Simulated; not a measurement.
# Ba4Mg7, PBE: a self-consistent calculation at fixed positions

Program: an electronic-structure code (development build), plane waves with its own PAW datasets. The cell is a crystal's, with a point defect. It was generated, and needn't be a real material.

## Input

Lengths are in Å, energies in eV and positions fractional. Keys for the starting density, mixing and convergence are left out.

```yaml
crystal:
  lattice:
    - [6.635963, 0.007467, -0.005753]
    - [-3.311515, 5.739208, -0.031034]
    - [-0.009142, -0.062225, 10.538447]
  atoms:
    - { symbol: Ba, position: [0.67131, 0.33845, 0.056227] }
    - { symbol: Ba, position: [0.333834, 0.676523, 0.559841] }
    - { symbol: Ba, position: [0.683905, 0.357158, 0.452632] }
    - { symbol: Ba, position: [0.340983, 0.667192, 0.939604] }
    - { symbol: Mg, position: [0.171789, 0.323219, 0.247997] }
    - { symbol: Mg, position: [0.680155, 0.8451, 0.245028] }
    - { symbol: Mg, position: [0.841234, 0.676531, 0.741249] }
    - { symbol: Mg, position: [0.149529, 0.827271, 0.251893] }
    - { symbol: Mg, position: [0.3226, 0.166175, 0.7555] }
    - { symbol: Mg, position: [0.997658, 0.98563, 0.000209] }
    - { symbol: Mg, position: [0.997249, 0.006077, 0.503503] }
kpoints:
  mp_grid: { grid: [3, 3, 2], shift: [0.0, 0.0, 0.0] }
magnetization:
  spin_polarized: false
scf:
  occupations: { method: fermi_dirac }
hamiltonian:
  pseudopotentials: { kind: paw }
  xc: pbe
basis:
  ecutwfc: 420
```

## Result

- Free energy: -37265.2310 eV per cell, -3387.7483 eV per atom (its zero depends on the PAW datasets)
- Energy extrapolated to zero smearing: -37265.0677 eV per cell
- Valence electrons: 110
- k-points at the start of the run: 10
- Spin: not polarised

Electrons near each atom are the smooth valence density's integral over a sphere (radii in Å: Ba 1.40, Mg 1.40). The spheres may overlap, only waves up to 11 Å⁻¹ are summed, and the values aren't ionic charges.

| Atom | Electrons |
|---|---|
| Ba 1 | 7.37 |
| Ba 2 | 7.37 |
| Ba 3 | 7.37 |
| Ba 4 | 7.37 |
| Mg 5 | 8.80 |
| Mg 6 | 8.81 |
| Mg 7 | 8.81 |
| Mg 8 | 8.81 |
| Mg 9 | 8.80 |
| Mg 10 | 8.82 |
| Mg 11 | 8.81 |

Long-wave Fourier components of the smooth valence density, as its integral over the cell times exp(-iG·r), in electrons:

| h k l | d, Å | Re | Im |
|---|---|---|---|
| 0 0 1 | 10.538 | -0.06 | -8.55 |
| 1 0 0 | 5.751 | 10.7 | -6.48 |
| 0 1 0 | 5.743 | 8.56 | 8.86 |
| 1 -1 0 | 5.740 | 19.0 | -8.54 |
| 0 0 2 | 5.269 | -5.63 | -1.88 |
| 0 1 -1 | 5.068 | 1.55 | 4.16 |
| 1 0 -1 | 5.064 | -2.63 | 4.41 |
| 1 -1 1 | 5.050 | 14.0 | 3.28 |
| 1 0 1 | 5.033 | 0.34 | -5.66 |
| 1 -1 -1 | 5.032 | -12.9 | -3.35 |
| 0 1 1 | 5.018 | -0.02 | -4.22 |
| 0 1 -2 | 3.905 | 1.84 | -6.14 |
| 1 0 -2 | 3.900 | 0.80 | 8.33 |
| 1 -1 2 | 3.890 | -5.12 | 5.88 |

This state isn't known to be the ground state.
